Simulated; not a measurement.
# Fe2Br6, r2SCAN: a self-consistent calculation at fixed positions

Program: an electronic-structure code (development build), plane waves with its own PAW datasets. The cell is a known structure type with other elements put in, at an estimated volume. It was generated, and needn't be a real material.

## Input

Lengths are in Å, energies in eV and positions fractional. Keys for the starting density, mixing and convergence are left out.

```yaml
crystal:
  lattice:
    - [3.25087954, 5.63068427, 0.0]
    - [-3.25087954, 5.63068427, 0.0]
    - [-3.25087954, 1.87689137, 6.224826]
  atoms:
    - { symbol: Fe, position: [0.33333, 0.33334, 0.99999] }
    - { symbol: Fe, position: [0.66667, 0.66666, 1.0e-05] }
    - { symbol: Br, position: [0.436, 0.486, 0.234] }
    - { symbol: Br, position: [0.078, 0.202, 0.234] }
    - { symbol: Br, position: [0.72, 0.844, 0.234] }
    - { symbol: Br, position: [0.564, 0.514, 0.766] }
    - { symbol: Br, position: [0.922, 0.798, 0.766] }
    - { symbol: Br, position: [0.28, 0.156, 0.766] }
kpoints:
  mp_grid: { grid: [4, 4, 3], shift: [0.0, 0.5, 0.0] }
magnetization:
  spin_polarized: false
scf:
  occupations: { method: fermi_dirac }
  lower_state_search: "off"
hamiltonian:
  pseudopotentials: { kind: paw }
  xc: r2scan
basis:
  ecutwfc: 500
```

## Result

- Free energy: -25731.0394 eV per cell, -3216.3799 eV per atom (its zero depends on the PAW datasets)
- Energy extrapolated to zero smearing: -25730.8325 eV per cell
- Valence electrons: 74
- k-points at the start of the run: 24
- Spin: not polarised

Electrons near each atom are the smooth valence density's integral over a sphere (radii in Å: Fe 1.40, Br 1.40). The spheres may overlap, only waves up to 11 Å⁻¹ are summed, and the values aren't ionic charges.

| Atom | Electrons |
|---|---|
| Fe 1 | 15.30 |
| Fe 2 | 15.30 |
| Br 3 | 6.02 |
| Br 4 | 6.02 |
| Br 5 | 6.02 |
| Br 6 | 6.02 |
| Br 7 | 6.02 |
| Br 8 | 6.02 |

Long-wave Fourier components of the smooth valence density, as its integral over the cell times exp(-iG·r), in electrons:

| h k l | d, Å | Re | Im |
|---|---|---|---|
| 0 0 1 | 6.225 | 32.4 | 0.00 |
| 1 0 0 | 5.391 | -16.4 | 0.00 |
| 0 1 1 | 5.391 | -16.4 | 0.00 |
| 1 1 0 | 5.391 | -16.4 | 0.00 |
| 0 1 0 | 4.822 | -15.0 | 0.00 |
| 1 0 -1 | 4.822 | -15.0 | 0.00 |
| 1 1 1 | 4.822 | -15.0 | 0.00 |
| 1 0 1 | 3.594 | -11.6 | 0.00 |
| 0 1 2 | 3.594 | -11.6 | 0.00 |
| 1 1 -1 | 3.594 | -11.6 | 0.00 |
| 2 1 0 | 3.251 | 14.1 | 0.00 |
| 1 2 1 | 3.251 | 14.1 | 0.00 |
| 1 -1 -1 | 3.251 | 14.1 | 0.00 |
| 0 1 -1 | 3.112 | -10.3 | 0.00 |

This state isn't known to be the ground state.
